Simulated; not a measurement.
# FClCu3S3, B3LYP5: a self-consistent calculation at fixed positions

Program: an electronic-structure code (development build), plane waves with its own PAW datasets. The cell is a known structure type with other elements put in, at an estimated volume. It was generated, and needn't be a real material.

## Input

Lengths are in Å, energies in eV and positions fractional. Keys for the starting density, mixing and convergence are left out.

```yaml
crystal:
  lattice:
    - [3.488621, 2.014156, 3.286742]
    - [-3.488621, 2.014156, 3.286742]
    - [0.0, -4.028312, 3.286742]
  atoms:
    - { symbol: F, position: [0.25, 0.25, 0.25] }
    - { symbol: Cl, position: [0.5691, 0.5691, 0.5691] }
    - { symbol: Cu, position: [0.7684, 0.1991, 0.7684] }
    - { symbol: Cu, position: [0.7684, 0.7684, 0.1991] }
    - { symbol: Cu, position: [0.1991, 0.7684, 0.7684] }
    - { symbol: S, position: [0.9734, 0.4641, 0.9734] }
    - { symbol: S, position: [0.9734, 0.9734, 0.4641] }
    - { symbol: S, position: [0.4641, 0.9734, 0.9734] }
kpoints:
  mp_grid: { grid: [2, 2, 2], shift: [0, 0, 0] }
magnetization:
  spin_polarized: false
scf:
  occupations: { method: fermi_dirac }
hamiltonian:
  pseudopotentials: { kind: paw }
  xc: b3lyp5
basis:
  ecutwfc: 420
```

## Result

The hybrid ran on the mesh above. Its free energy and density were then corrected to a 4×4×4 mesh, by adding the change that a BLYP run showed between the two meshes.

- Free energy: -24492.8210 eV per cell, -3061.6026 eV per atom (its zero depends on the PAW datasets)
- Valence electrons: 89
- k-points at the start of the run: 4
- Spin: not polarised

Electrons near each atom are the smooth valence density's integral over a sphere (radii in Å: F 0.96, Cl 1.28, Cu 1.40, S 1.32). The spheres may overlap, only waves up to 11 Å⁻¹ are summed, and the values aren't ionic charges.

| Atom | Electrons |
|---|---|
| F 1 | 6.59 |
| Cl 2 | 6.33 |
| Cu 3 | 18.97 |
| Cu 4 | 18.97 |
| Cu 5 | 18.97 |
| S 6 | 5.32 |
| S 7 | 5.32 |
| S 8 | 5.32 |

Long-wave Fourier components of the smooth valence density, as its integral over the cell times exp(-iG·r), in electrons:

| h k l | d, Å | Re | Im |
|---|---|---|---|
| 0 0 1 | 5.152 | 8.75 | 14.1 |
| 0 1 0 | 5.152 | 8.75 | 14.1 |
| 1 0 0 | 5.152 | 8.75 | 14.1 |
| 0 1 1 | 3.820 | 9.53 | 5.24 |
| 1 0 1 | 3.820 | 9.53 | 5.24 |
| 1 1 0 | 3.820 | 9.53 | 5.24 |
| 0 1 -1 | 3.489 | -5.80 | 0.00 |
| 1 0 -1 | 3.489 | -5.80 | 0.00 |
| 1 -1 0 | 3.489 | -5.80 | 0.00 |
| 1 1 1 | 3.287 | -12.5 | 49.8 |
| 1 1 -1 | 2.889 | -8.55 | -44.6 |
| 1 -1 1 | 2.889 | -8.55 | -44.6 |
| 1 -1 -1 | 2.889 | -8.55 | 44.6 |
| 0 0 2 | 2.576 | -35.1 | -1.90 |

This state isn't known to be the ground state.
